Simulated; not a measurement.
# Sb4Cu2Pr2, PBE: a self-consistent calculation at fixed positions

Program: an electronic-structure code (development build), plane waves with its own PAW datasets. The cell matches entry 1526710 of the Crystallography Open Database, at 0.976 times its volume per atom.

## Input

Lengths are in Å, energies in eV and positions fractional. Keys for the starting density, mixing and convergence are left out.

```yaml
crystal:
  lattice:
    - [4.2706427, 0.0, 0.0]
    - [0.0, 4.2706427, 0.0]
    - [0.0, 0.0, 10.08147818]
  atoms:
    - { symbol: Sb, position: [0.25, 0.25, 0.6565] }
    - { symbol: Sb, position: [0.75, 0.75, 0.3435] }
    - { symbol: Cu, position: [0.75, 0.25, 0.0], spin: 1.0 }
    - { symbol: Cu, position: [0.25, 0.75, 0.0], spin: -1.0 }
    - { symbol: Pr, position: [0.25, 0.25, 0.2503], spin: 2.0 }
    - { symbol: Pr, position: [0.75, 0.75, 0.7497], spin: -2.0 }
    - { symbol: Sb, position: [0.75, 0.25, 0.5] }
    - { symbol: Sb, position: [0.25, 0.75, 0.5] }
kpoints:
  mp_grid: { grid: [4, 4, 2], shift: [0.0, 0.0, 0.0] }
magnetization:
  spin_polarized: true
scf:
  occupations: { method: gaussian, width: 0.0687 }
hamiltonian:
  pseudopotentials: { kind: paw }
  xc: pbe
basis:
  ecutwfc: 420
```

## Result

- Free energy: -53050.3302 eV per cell, -6631.2913 eV per atom (its zero depends on the PAW datasets)
- Energy extrapolated to zero smearing: -53050.3181 eV per cell
- Valence electrons: 124
- k-points at the start of the run: 18
- Spin: collinear
- Total spin moment of the cell: about 0.0 μB

Electrons near each atom are the smooth valence density's integral over a sphere (radii in Å: Sb 1.40, Cu 1.40, Pr 1.40). The spheres may overlap, only waves up to 11 Å⁻¹ are summed, and the values aren't ionic charges. The spin moments are the program's own, from other spheres that don't overlap.

| Atom | Electrons | Spin moment, μB |
|---|---|---|
| Sb 1 | 13.55 | 0.01 |
| Sb 2 | 13.55 | -0.01 |
| Cu 3 | 18.11 | 0.00 |
| Cu 4 | 18.11 | 0.00 |
| Pr 5 | 10.54 | 2.12 |
| Pr 6 | 10.54 | -2.12 |
| Sb 7 | 13.64 | 0.00 |
| Sb 8 | 13.64 | 0.00 |

Long-wave Fourier components of the smooth valence density, as its integral over the cell times exp(-iG·r), in electrons:

| h k l | d, Å | Re | Im |
|---|---|---|---|
| 0 0 1 | 10.082 | -7.01 | 0.00 |
| 0 0 2 | 5.041 | 30.5 | 0.00 |
| 0 1 1 | 3.932 | 2.54 | 0.00 |
| 0 1 -1 | 3.932 | -2.54 | 0.00 |
| 1 0 1 | 3.932 | 2.53 | 0.00 |
| 1 0 -1 | 3.932 | -2.53 | 0.00 |
| 0 0 3 | 3.361 | 30.6 | 0.00 |
| 0 1 2 | 3.258 | -17.2 | 0.00 |
| 0 1 -2 | 3.258 | 17.2 | 0.00 |
| 1 0 2 | 3.258 | -17.2 | 0.00 |
| 1 0 -2 | 3.258 | 17.2 | 0.00 |
| 1 1 0 | 3.020 | 17.8 | 0.00 |
| 1 -1 0 | 3.020 | -17.8 | 0.00 |
| 1 1 1 | 2.893 | 21.0 | 0.00 |

This state isn't known to be the ground state. An open f shell has many self-consistent states, and a run often ends in a higher one.
